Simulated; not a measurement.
# Hg8Li28, a composed functional: a self-consistent calculation at fixed positions

Program: an electronic-structure code (development build), plane waves with its own PAW datasets. The cell is a slab in vacuum. It was generated, and needn't be a real material.

## Input

Lengths are in Å, energies in eV and positions fractional. Keys for the starting density, mixing and convergence are left out.

```yaml
crystal:
  lattice:
    - [4.712231, 0.0, 0.0]
    - [2.326636, -9.233456, 0.0]
    - [0.0, 0.0, 31.50080042]
  atoms:
    - { symbol: Hg, position: [0.058087, 0.115503, 0.35764891] }
    - { symbol: Hg, position: [0.6298, 0.942584, 0.4664524] }
    - { symbol: Hg, position: [0.221045, 0.763914, 0.58974232] }
    - { symbol: Hg, position: [0.80753, 0.614082, 0.70209294] }
    - { symbol: Hg, position: [0.261486, 0.612117, 0.36906337] }
    - { symbol: Hg, position: [0.942944, 0.407565, 0.48768287] }
    - { symbol: Hg, position: [0.517139, 0.280521, 0.59769086] }
    - { symbol: Hg, position: [0.188908, 0.059976, 0.73016559] }
    - { symbol: Li, position: [0.196651, 0.848817, 0.32372323] }
    - { symbol: Li, position: [0.814346, 0.692099, 0.43202756] }
    - { symbol: Li, position: [0.409142, 0.491611, 0.54838774] }
    - { symbol: Li, position: [0.993006, 0.315739, 0.6649788] }
    - { symbol: Li, position: [0.50942, 0.059767, 0.29134871] }
    - { symbol: Li, position: [0.15691, 0.878134, 0.40688919] }
    - { symbol: Li, position: [0.813647, 0.709529, 0.52281799] }
    - { symbol: Li, position: [0.264979, 0.510258, 0.64633101] }
    - { symbol: Li, position: [0.280566, 0.550437, 0.26983441] }
    - { symbol: Li, position: [0.921351, 0.35803, 0.38689993] }
    - { symbol: Li, position: [0.508075, 0.241708, 0.51458633] }
    - { symbol: Li, position: [0.169729, 0.055234, 0.62777924] }
    - { symbol: Li, position: [0.471666, 0.270733, 0.3266794] }
    - { symbol: Li, position: [0.066452, 0.147768, 0.44413464] }
    - { symbol: Li, position: [0.583917, 0.970851, 0.57189306] }
    - { symbol: Li, position: [0.251928, 0.776925, 0.69316089] }
    - { symbol: Li, position: [0.893145, 0.31108, 0.28329426] }
    - { symbol: Li, position: [0.555532, 0.152742, 0.39619629] }
    - { symbol: Li, position: [0.123074, 0.962746, 0.52650631] }
    - { symbol: Li, position: [0.764813, 0.781478, 0.64423338] }
    - { symbol: Li, position: [0.780135, 0.567335, 0.32450057] }
    - { symbol: Li, position: [0.37875, 0.4079, 0.44020838] }
    - { symbol: Li, position: [0.016567, 0.257305, 0.55475759] }
    - { symbol: Li, position: [0.628538, 0.067074, 0.67699764] }
    - { symbol: Li, position: [0.63587, 0.875927, 0.35738697] }
    - { symbol: Li, position: [0.283393, 0.694394, 0.48295456] }
    - { symbol: Li, position: [0.84253, 0.494429, 0.59532635] }
    - { symbol: Li, position: [0.492698, 0.348454, 0.71364225] }
kpoints:
  mp_grid: { grid: [4, 2, 1], shift: [0.0, 0.0, 0.0] }
magnetization:
  spin_polarized: false
scf:
  occupations: { method: fermi_dirac }
  lower_state_search: "off"
hamiltonian:
  pseudopotentials: { kind: paw }
  xc: { exchange: b88, correlation: lyp }
efield:
  axis: 3
  dipole_correction: true
basis:
  ecutwfc: 420
```

## Result

- Free energy: -116470.8522 eV per cell, -3235.3015 eV per atom (its zero depends on the PAW datasets)
- Energy extrapolated to zero smearing: -116470.5845 eV per cell
- Valence electrons: 244
- k-points at the start of the run: 6
- Spin: not polarised

Electrons near each atom are the smooth valence density's integral over a sphere (radii in Å: Hg 1.40, Li 1.40). The spheres may overlap, only waves up to 11 Å⁻¹ are summed, and the values aren't ionic charges.

| Atom | Electrons |
|---|---|
| Hg 1 | 18.72 |
| Hg 2 | 18.60 |
| Hg 3 | 18.60 |
| Hg 4 | 18.58 |
| Hg 5 | 18.61 |
| Hg 6 | 18.64 |
| Hg 7 | 18.67 |
| Hg 8 | 18.51 |
| Li 9 | 2.70 |
| Li 10 | 2.66 |
| Li 11 | 2.77 |
| Li 12 | 2.58 |
| Li 13 | 2.48 |
| Li 14 | 2.72 |
| Li 15 | 2.61 |
| Li 16 | 2.70 |
| Li 17 | 2.36 |
| Li 18 | 2.74 |
| Li 19 | 2.68 |
| Li 20 | 2.54 |
| Li 21 | 2.65 |
| Li 22 | 2.66 |
| Li 23 | 2.56 |
| Li 24 | 2.55 |
| Li 25 | 2.48 |
| Li 26 | 2.76 |
| Li 27 | 2.60 |
| Li 28 | 2.80 |
| Li 29 | 2.59 |
| Li 30 | 2.66 |
| Li 31 | 2.83 |
| Li 32 | 2.55 |
| Li 33 | 2.58 |
| Li 34 | 2.53 |
| Li 35 | 2.59 |
| Li 36 | 2.39 |

Long-wave Fourier components of the smooth valence density, as its integral over the cell times exp(-iG·r), in electrons:

| h k l | d, Å | Re | Im |
|---|---|---|---|
| 0 0 1 | 31.501 | -163 | 20.8 |
| 0 0 2 | 15.750 | 15.5 | -1.41 |
| 0 0 3 | 10.500 | 46.4 | -24.2 |
| 0 1 0 | 9.233 | 1.73 | -2.65 |
| 0 1 1 | 8.861 | -2.32 | 1.16 |
| 0 1 -1 | 8.861 | 7.80 | 1.80 |
| 0 1 2 | 7.966 | -2.10 | 9.68 |
| 0 1 -2 | 7.966 | -9.43 | -12.9 |
| 0 0 4 | 7.875 | -13.9 | 6.36 |
| 0 1 3 | 6.934 | 3.28 | -10.3 |
| 0 1 -3 | 6.934 | -6.34 | 20.3 |
| 0 0 5 | 6.300 | -14.7 | 30.4 |
| 0 1 4 | 5.992 | -5.38 | -4.55 |
| 0 1 -4 | 5.992 | 16.4 | -6.14 |

This state isn't known to be the ground state.
